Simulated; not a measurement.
# NdLi2Ni2, r2SCAN: a self-consistent calculation at fixed positions

Program: an electronic-structure code (development build), plane waves with its own PAW datasets. The cell is a known structure type with other elements put in, at an estimated volume. It was generated, and needn't be a real material.

## Input

Lengths are in Å, energies in eV and positions fractional. Keys for the starting density, mixing and convergence are left out.

```yaml
crystal:
  lattice:
    - [0.0, 3.79596874, 0.0]
    - [3.79596874, 0.0, 0.0]
    - [1.89798387, 1.89798387, -4.55525879]
  atoms:
    - { symbol: Nd, position: [0.0, 0.0, 0.0] }
    - { symbol: Li, position: [0.375, 0.375, 0.25] }
    - { symbol: Li, position: [0.625, 0.625, 0.75] }
    - { symbol: Ni, position: [0.75, 0.25, 0.5] }
    - { symbol: Ni, position: [0.25, 0.75, 0.5] }
kpoints:
  mp_grid: { grid: [5, 5, 4], shift: [0.0, 0.0, 0.0] }
magnetization:
  spin_polarized: true
scf:
  occupations: { method: fermi_dirac }
hamiltonian:
  pseudopotentials: { kind: paw }
  xc: r2scan
basis:
  ecutwfc: 500
```

## Result

- Free energy: -19444.7157 eV per cell, -3888.9431 eV per atom (its zero depends on the PAW datasets)
- Energy extrapolated to zero smearing: -19444.6701 eV per cell
- Valence electrons: 56
- k-points at the start of the run: 51 (the crystal's symmetry wasn't imposed)
- Spin: collinear
- Total spin moment of the cell: about 4.0 μB

Electrons near each atom are the smooth valence density's integral over a sphere (radii in Å: Nd 1.40, Li 1.40, Ni 1.38). The spheres may overlap, only waves up to 11 Å⁻¹ are summed, and the values aren't ionic charges. The spin moments are the program's own, from other spheres that don't overlap.

| Atom | Electrons | Spin moment, μB |
|---|---|---|
| Nd 1 | 11.70 | 3.29 |
| Li 2 | 3.75 | 0.06 |
| Li 3 | 3.75 | 0.06 |
| Ni 4 | 17.81 | -0.09 |
| Ni 5 | 17.81 | -0.09 |

Long-wave Fourier components of the smooth valence density, as its integral over the cell times exp(-iG·r), in electrons:

| h k l | d, Å | Re | Im |
|---|---|---|---|
| 0 0 1 | 4.555 | -22.1 | 0.00 |
| 0 1 0 | 3.504 | 4.91 | 0.00 |
| 1 0 0 | 3.504 | 4.91 | 0.00 |
| 0 1 1 | 3.504 | 4.91 | 0.00 |
| 1 0 1 | 3.504 | 4.91 | 0.00 |
| 1 -1 0 | 2.684 | -16.6 | 0.00 |
| 1 1 1 | 2.684 | -16.6 | 0.00 |
| 0 1 -1 | 2.371 | 6.92 | 0.00 |
| 1 0 -1 | 2.371 | 6.91 | 0.00 |
| 0 1 2 | 2.371 | 6.92 | 0.00 |
| 1 0 2 | 2.371 | 6.91 | 0.00 |
| 1 1 0 | 2.312 | 27.7 | 0.00 |
| 1 -1 1 | 2.312 | 27.7 | 0.00 |
| 1 -1 -1 | 2.312 | 27.7 | 0.00 |

This state isn't known to be the ground state. An open f shell has many self-consistent states, and a run often ends in a higher one.
